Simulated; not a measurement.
# SrPt2Al3, revPBE with spin-orbit coupling: a self-consistent calculation at fixed positions

Program: an electronic-structure code (development build), plane waves with its own PAW datasets. The cell is a known structure type with other elements put in, then strained and with its atoms displaced. It was generated, and needn't be a real material.

## Input

Lengths are in Å, energies in eV and positions fractional. Keys for the starting density, mixing and convergence are left out.

```yaml
crystal:
  lattice:
    - [5.273192, -0.019932, 0.171118]
    - [-2.653857, 4.807077, -0.089167]
    - [0.133092, -0.00324, 4.196568]
  atoms:
    - { symbol: Sr, position: [0.007845, 0.01588, 0.985808] }
    - { symbol: Pt, position: [0.340207, 0.671558, 0.988523] }
    - { symbol: Pt, position: [0.686416, 0.363303, 0.005661] }
    - { symbol: Al, position: [0.500592, 0.998529, 0.496634] }
    - { symbol: Al, position: [0.482406, 0.488464, 0.499723] }
    - { symbol: Al, position: [0.997626, 0.512443, 0.514874] }
kpoints:
  mp_grid: { grid: [4, 4, 4], shift: [0.5, 0.5, 0.5] }
magnetization:
  noncollinear: true
  spin_orbit: true
scf:
  occupations: { method: fermi_dirac }
hamiltonian:
  pseudopotentials: { kind: paw_fr }
  xc: revpbe
basis:
  ecutwfc: 420
```

## Result

- Free energy: -30307.5182 eV per cell, -5051.2530 eV per atom (its zero depends on the PAW datasets)
- Energy extrapolated to zero smearing: -30307.4733 eV per cell
- Valence electrons: 55
- k-points at the start of the run: 32
- Spin: spinor wavefunctions, with every site's spin moment under 0.01 μB

Electrons near each atom are the smooth valence density's integral over a sphere (radii in Å: Sr 1.40, Pt 1.40, Al 1.40). The spheres may overlap, only waves up to 11 Å⁻¹ are summed, and the values aren't ionic charges.

| Atom | Electrons |
|---|---|
| Sr 1 | 8.20 |
| Pt 2 | 17.16 |
| Pt 3 | 17.17 |
| Al 4 | 2.29 |
| Al 5 | 2.48 |
| Al 6 | 2.49 |

Long-wave Fourier components of the smooth valence density, as its integral over the cell times exp(-iG·r), in electrons:

| h k l | d, Å | Re | Im |
|---|---|---|---|
| 0 1 0 | 4.797 | -11.1 | 1.13 |
| 1 -1 0 | 4.630 | -8.07 | -0.06 |
| 1 0 0 | 4.601 | -7.95 | 0.62 |
| 0 0 1 | 4.190 | 30.1 | 1.19 |
| 1 -1 1 | 3.199 | -6.20 | 0.14 |
| 1 0 1 | 3.187 | -3.88 | 0.98 |
| 0 1 -1 | 3.158 | -6.23 | 0.67 |
| 0 1 1 | 3.154 | -8.23 | 1.13 |
| 1 -1 -1 | 3.022 | -3.89 | -0.18 |
| 1 0 -1 | 3.016 | -5.94 | 0.52 |
| 1 -2 0 | 2.742 | 23.2 | 3.35 |
| 1 1 0 | 2.724 | 22.9 | -4.32 |
| 2 -1 0 | 2.632 | 22.5 | -1.16 |
| 0 2 0 | 2.398 | -2.41 | 0.66 |

This state isn't known to be the ground state.
